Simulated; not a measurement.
# Mo4H12, r2SCAN: a self-consistent calculation at fixed positions

Program: an electronic-structure code (development build), plane waves with its own PAW datasets. The cell is a known structure type with other elements put in, at an estimated volume. It was generated, and needn't be a real material.

## Input

Lengths are in Å, energies in eV and positions fractional. Keys for the starting density, mixing and convergence are left out.

```yaml
crystal:
  lattice:
    - [3.826871, 0.0, 0.0]
    - [0.0, 13.384777, 0.0]
    - [0.0, 0.0, 3.572043]
  atoms:
    - { symbol: Mo, position: [0.073, 0.101, 0.25] }
    - { symbol: Mo, position: [0.927, 0.899, 0.75] }
    - { symbol: Mo, position: [0.573, 0.399, 0.75] }
    - { symbol: Mo, position: [0.427, 0.601, 0.25] }
    - { symbol: H, position: [0.544, 0.426, 0.25] }
    - { symbol: H, position: [0.456, 0.574, 0.75] }
    - { symbol: H, position: [0.044, 0.074, 0.75] }
    - { symbol: H, position: [0.956, 0.926, 0.25] }
    - { symbol: H, position: [0.615, 0.091, 0.25] }
    - { symbol: H, position: [0.385, 0.909, 0.75] }
    - { symbol: H, position: [0.115, 0.409, 0.75] }
    - { symbol: H, position: [0.885, 0.591, 0.25] }
    - { symbol: H, position: [0.053, 0.223, 0.25] }
    - { symbol: H, position: [0.947, 0.777, 0.75] }
    - { symbol: H, position: [0.553, 0.277, 0.75] }
    - { symbol: H, position: [0.447, 0.723, 0.25] }
kpoints:
  mp_grid: { grid: [5, 2, 5], shift: [0.0, 0.5, 0.0] }
magnetization:
  spin_polarized: false
scf:
  occupations: { method: fermi_dirac, width: 0.1074 }
  lower_state_search: "off"
hamiltonian:
  pseudopotentials: { kind: paw }
  xc: r2scan
total_charge: -2
basis:
  ecutwfc: 500
```

## Result

- Free energy: -20036.7925 eV per cell, -1252.2995 eV per atom (its zero depends on the PAW datasets)
- Energy extrapolated to zero smearing: -20036.5555 eV per cell
- Valence electrons: 70
- k-points at the start of the run: 9
- Spin: not polarised

Electrons near each atom are the smooth valence density's integral over a sphere (radii in Å: Mo 1.40, H 0.66). The spheres may overlap, only waves up to 11 Å⁻¹ are summed, and the values aren't ionic charges.

| Atom | Electrons |
|---|---|
| Mo 1 | 12.68 |
| Mo 2 | 12.68 |
| Mo 3 | 12.68 |
| Mo 4 | 12.68 |
| H 5 | 0.74 |
| H 6 | 0.74 |
| H 7 | 0.74 |
| H 8 | 0.74 |
| H 9 | 0.72 |
| H 10 | 0.72 |
| H 11 | 0.72 |
| H 12 | 0.72 |
| H 13 | 0.73 |
| H 14 | 0.73 |
| H 15 | 0.73 |
| H 16 | 0.73 |

Long-wave Fourier components of the smooth valence density, as its integral over the cell times exp(-iG·r), in electrons:

| h k l | d, Å | Re | Im |
|---|---|---|---|
| 0 2 0 | 6.692 | 14.6 | 0.00 |
| 1 1 0 | 3.679 | 27.9 | 0.00 |
| 1 -1 0 | 3.679 | 27.9 | 0.00 |
| 0 4 0 | 3.346 | -28.3 | 0.00 |
| 1 2 0 | 3.322 | -13.2 | 0.00 |
| 1 -2 0 | 3.322 | 13.2 | 0.00 |
| 0 2 1 | 3.151 | -31.9 | 0.00 |
| 0 2 -1 | 3.151 | 31.9 | 0.00 |
| 1 3 0 | 2.905 | -9.33 | 0.00 |
| 1 -3 0 | 2.905 | -9.33 | 0.00 |
| 1 0 1 | 2.611 | -9.81 | 0.00 |
| 1 0 -1 | 2.611 | 9.81 | 0.00 |
| 1 1 1 | 2.563 | -14.0 | 0.00 |
| 1 1 -1 | 2.563 | 14.0 | 0.00 |

This state isn't known to be the ground state.
